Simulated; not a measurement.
# Se2CuSc, r2SCAN: a self-consistent calculation at fixed positions

Program: an electronic-structure code (development build), plane waves with its own PAW datasets. The cell is a known structure type with other elements put in, then strained and with its atoms displaced. It was generated, and needn't be a real material.

## Input

Lengths are in Å, energies in eV and positions fractional. Keys for the starting density, mixing and convergence are left out.

```yaml
crystal:
  lattice:
    - [1.991651, 3.405359, -0.063304]
    - [-1.957108, 3.385416, 0.002232]
    - [-0.107047, -0.057594, 6.508394]
  atoms:
    - { symbol: Se, position: [0.321648, 0.279058, 0.751802] }
    - { symbol: Se, position: [0.652866, 0.662094, 0.221341] }
    - { symbol: Cu, position: [0.363863, 0.268, 0.433884] }
    - { symbol: Sc, position: [0.962672, 0.042961, 0.993614] }
kpoints:
  mp_grid: { grid: [5, 5, 3], shift: [0.5, 0.0, 0.0] }
magnetization:
  spin_polarized: false
scf:
  occupations: { method: fermi_dirac, width: 0.0149 }
  lower_state_search: "off"
hamiltonian:
  pseudopotentials: { kind: paw }
  xc: r2scan
basis:
  ecutwfc: 500
```

## Result

- Free energy: -19732.5810 eV per cell, -4933.1453 eV per atom (its zero depends on the PAW datasets)
- Energy extrapolated to zero smearing: -19732.5810 eV per cell
- Valence electrons: 62
- k-points at the start of the run: 38
- Spin: not polarised

Electrons near each atom are the smooth valence density's integral over a sphere (radii in Å: Se 1.40, Cu 1.40, Sc 1.40). The spheres may overlap, only waves up to 11 Å⁻¹ are summed, and the values aren't ionic charges.

| Atom | Electrons |
|---|---|
| Se 1 | 15.39 |
| Se 2 | 15.21 |
| Cu 3 | 18.63 |
| Sc 4 | 9.49 |

Long-wave Fourier components of the smooth valence density, as its integral over the cell times exp(-iG·r), in electrons:

| h k l | d, Å | Re | Im |
|---|---|---|---|
| 0 0 1 | 6.505 | -4.13 | -6.46 |
| 1 0 0 | 3.427 | -15.3 | -10.9 |
| 0 1 0 | 3.398 | -3.42 | -18.6 |
| 1 1 0 | 3.395 | -17.7 | 7.16 |
| 0 0 2 | 3.252 | -5.38 | 7.86 |
| 1 0 -1 | 3.080 | -0.61 | 7.63 |
| 0 1 1 | 3.036 | 20.8 | 17.8 |
| 1 1 -1 | 3.032 | 26.5 | -11.5 |
| 1 1 1 | 2.988 | 2.37 | -12.1 |
| 0 1 -1 | 2.988 | -7.66 | 8.53 |
| 1 0 1 | 2.986 | 27.7 | 18.5 |
| 1 0 -2 | 2.405 | -1.95 | -0.10 |
| 0 1 2 | 2.373 | 22.6 | -7.26 |
| 1 1 -2 | 2.369 | 19.9 | 13.6 |

This state isn't known to be the ground state.
